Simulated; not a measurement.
# HK3F6, LDA: a self-consistent calculation at fixed positions

Program: an electronic-structure code (development build), plane waves with its own PAW datasets. The cell is a known structure type with other elements put in, then strained and with its atoms displaced. It was generated, and needn't be a real material.

## Input

Lengths are in Å, energies in eV and positions fractional. Keys for the starting density, mixing and convergence are left out.

```yaml
crystal:
  lattice:
    - [-0.075763, 4.311746, 4.22004]
    - [4.339037, -0.201408, 4.345685]
    - [4.308722, 4.407076, -0.171093]
  atoms:
    - { symbol: H, position: [0.002711, 0.017359, 0.005499] }
    - { symbol: K, position: [0.26966, 0.250962, 0.268743] }
    - { symbol: K, position: [0.742255, 0.790315, 0.695269] }
    - { symbol: K, position: [0.490481, 0.524141, 0.474251] }
    - { symbol: F, position: [0.764724, 0.212898, 0.19739] }
    - { symbol: F, position: [0.211642, 0.775965, 0.186732] }
    - { symbol: F, position: [0.224146, 0.786354, 0.765624] }
    - { symbol: F, position: [0.784895, 0.212922, 0.804039] }
    - { symbol: F, position: [0.212102, 0.2234, 0.788462] }
    - { symbol: F, position: [0.763034, 0.805359, 0.182009] }
kpoints:
  mp_grid: { grid: [4, 4, 4], shift: [0.0, 0.0, 0.5] }
magnetization:
  spin_polarized: false
scf:
  occupations: { method: fermi_dirac }
  lower_state_search: "off"
hamiltonian:
  pseudopotentials: { kind: paw }
  xc: lda
basis:
  ecutwfc: 420
```

## Result

- Free energy: -9265.4137 eV per cell, -926.5414 eV per atom (its zero depends on the PAW datasets)
- Energy extrapolated to zero smearing: -9265.1606 eV per cell
- Valence electrons: 70
- k-points at the start of the run: 32
- Spin: not polarised

Electrons near each atom are the smooth valence density's integral over a sphere (radii in Å: H 0.66, K 1.40, F 0.96). The spheres may overlap, only waves up to 11 Å⁻¹ are summed, and the values aren't ionic charges.

| Atom | Electrons |
|---|---|
| H 1 | 0.27 |
| K 2 | 7.78 |
| K 3 | 7.77 |
| K 4 | 7.93 |
| F 5 | 6.53 |
| F 6 | 6.53 |
| F 7 | 6.51 |
| F 8 | 6.48 |
| F 9 | 6.51 |
| F 10 | 6.51 |

Long-wave Fourier components of the smooth valence density, as its integral over the cell times exp(-iG·r), in electrons:

| h k l | d, Å | Re | Im |
|---|---|---|---|
| 0 1 0 | 5.210 | 4.25 | 0.60 |
| 0 0 1 | 5.164 | 2.25 | -0.68 |
| 1 0 0 | 5.019 | -0.88 | -0.19 |
| 1 1 1 | 4.904 | 6.44 | 0.33 |
| 1 0 1 | 4.452 | 8.96 | 4.08 |
| 1 1 0 | 4.361 | 7.84 | 2.69 |
| 0 1 1 | 4.361 | 7.84 | -0.31 |
| 0 1 -1 | 3.226 | 7.70 | -3.72 |
| 1 -1 0 | 3.154 | 6.17 | 3.85 |
| 1 0 -1 | 3.102 | 6.49 | -1.28 |
| 1 1 2 | 3.078 | 8.16 | 0.11 |
| 1 2 1 | 3.066 | 6.59 | -2.58 |
| 2 1 1 | 3.015 | 6.36 | -0.76 |
| 1 -1 1 | 2.742 | -9.63 | -1.16 |

This state isn't known to be the ground state.
